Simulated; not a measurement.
# Ir3Hf, PBE: a self-consistent calculation at fixed positions

Program: an electronic-structure code (development build), plane waves with its own PAW datasets. The cell is disordered. It was generated, and needn't be a real material.

## Input

Lengths are in Å, energies in eV and positions fractional. Keys for the starting density, mixing and convergence are left out.

```yaml
crystal:
  lattice:
    - [4.204917, -0.345712, -0.028052]
    - [-0.062005, 4.396663, 0.61198]
    - [0.31717, 1.010466, 3.910415]
  atoms:
    - { symbol: Ir, position: [0.736827, 0.251407, 0.227268] }
    - { symbol: Ir, position: [0.393966, 0.285379, 0.733968] }
    - { symbol: Ir, position: [0.260529, 0.837866, 0.359447] }
    - { symbol: Hf, position: [0.848078, 0.875646, 0.868964] }
kpoints:
  mp_grid: { grid: [4, 5, 5], shift: [0.5, 0.5, 0.5] }
magnetization:
  spin_polarized: false
scf:
  occupations: { method: fermi_dirac }
  lower_state_search: "off"
hamiltonian:
  pseudopotentials: { kind: paw }
  xc: pbe
basis:
  ecutwfc: 420
```

## Result

- Free energy: -51526.6217 eV per cell, -12881.6554 eV per atom (its zero depends on the PAW datasets)
- Energy extrapolated to zero smearing: -51526.5609 eV per cell
- Valence electrons: 77
- k-points at the start of the run: 50
- Spin: not polarised

Electrons near each atom are the smooth valence density's integral over a sphere (radii in Å: Ir 1.40, Hf 1.40). The spheres may overlap, only waves up to 11 Å⁻¹ are summed, and the values aren't ionic charges.

| Atom | Electrons |
|---|---|
| Ir 1 | 16.38 |
| Ir 2 | 16.27 |
| Ir 3 | 16.22 |
| Hf 4 | 24.38 |

Long-wave Fourier components of the smooth valence density, as its integral over the cell times exp(-iG·r), in electrons:

| h k l | d, Å | Re | Im |
|---|---|---|---|
| 1 0 0 | 4.181 | 0.12 | 9.02 |
| 0 1 0 | 4.076 | 18.3 | 0.31 |
| 0 0 1 | 3.732 | 6.36 | 5.28 |
| 0 1 1 | 3.509 | 3.09 | 5.45 |
| 1 -1 0 | 3.120 | 6.17 | -9.23 |
| 1 0 1 | 2.926 | 5.58 | 18.5 |
| 1 1 0 | 2.752 | 9.95 | 19.8 |
| 1 -1 -1 | 2.712 | 14.4 | -28.4 |
| 1 1 1 | 2.664 | -27.2 | -6.50 |
| 1 0 -1 | 2.661 | 9.53 | 15.0 |
| 0 1 -1 | 2.339 | 7.14 | -0.39 |
| 0 2 1 | 2.177 | -6.26 | 7.99 |
| 1 -1 1 | 2.166 | 10.6 | 29.2 |
| 2 0 0 | 2.090 | -15.0 | 17.7 |

This state isn't known to be the ground state.
